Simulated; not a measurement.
# Na4HgP2, PBE: a self-consistent calculation at fixed positions

Program: an electronic-structure code (development build), plane waves with its own PAW datasets. The cell is a slab in vacuum. It was generated, and needn't be a real material.

## Input

Lengths are in Å, energies in eV and positions fractional. Keys for the starting density, mixing and convergence are left out.

```yaml
crystal:
  lattice:
    - [5.066411, 0.0, 0.0]
    - [-2.502473, 8.797857, 0.0]
    - [0.0, 0.0, 18.98040179]
  atoms:
    - { symbol: Na, position: [0.537415, 0.572155, 0.55039446] }
    - { symbol: Na, position: [0.924412, 0.358, 0.45510312] }
    - { symbol: Hg, position: [0.223461, 0.960469, 0.50037649] }
    - { symbol: P, position: [0.370427, 0.23327, 0.52198135] }
    - { symbol: P, position: [0.082702, 0.682358, 0.47839451] }
    - { symbol: Na, position: [0.807753, 0.128759, 0.59276537] }
    - { symbol: Na, position: [0.643158, 0.778392, 0.40723463] }
kpoints:
  mp_grid: { grid: [4, 2, 1], shift: [0.0, 0.5, 0.0] }
magnetization:
  spin_polarized: false
scf:
  occupations: { method: fermi_dirac }
hamiltonian:
  pseudopotentials: { kind: paw }
  xc: pbe
basis:
  ecutwfc: 420
```

## Result

- Free energy: -21271.5290 eV per cell, -3038.7899 eV per atom (its zero depends on the PAW datasets)
- Energy extrapolated to zero smearing: -21271.5279 eV per cell
- Valence electrons: 66
- k-points at the start of the run: 4
- Spin: not polarised

Electrons near each atom are the smooth valence density's integral over a sphere (radii in Å: Na 1.40, Hg 1.40, P 1.39). The spheres may overlap, only waves up to 11 Å⁻¹ are summed, and the values aren't ionic charges.

| Atom | Electrons |
|---|---|
| Na 1 | 8.19 |
| Na 2 | 8.20 |
| Hg 3 | 18.65 |
| P 4 | 4.33 |
| P 5 | 4.31 |
| Na 6 | 8.19 |
| Na 7 | 8.19 |

Long-wave Fourier components of the smooth valence density, as its integral over the cell times exp(-iG·r), in electrons:

| h k l | d, Å | Re | Im |
|---|---|---|---|
| 0 0 1 | 18.980 | -61.4 | 0.35 |
| 0 0 2 | 9.490 | 49.2 | -0.59 |
| 0 1 0 | 8.798 | 11.1 | 3.51 |
| 0 1 1 | 7.982 | -4.28 | -1.36 |
| 0 1 -1 | 7.982 | -16.5 | -5.06 |
| 0 1 2 | 6.452 | -0.92 | -0.51 |
| 0 1 -2 | 6.452 | 18.1 | 5.35 |
| 0 0 3 | 6.327 | -33.0 | 0.68 |
| 0 1 3 | 5.136 | 2.06 | 1.34 |
| 0 1 -3 | 5.136 | -15.4 | -4.30 |
| 1 0 0 | 4.873 | 0.76 | -2.45 |
| 1 -1 0 | 4.864 | 0.27 | -4.10 |
| 0 0 4 | 4.745 | 17.4 | -0.57 |
| 1 0 1 | 4.720 | -1.20 | 3.65 |

This state isn't known to be the ground state.
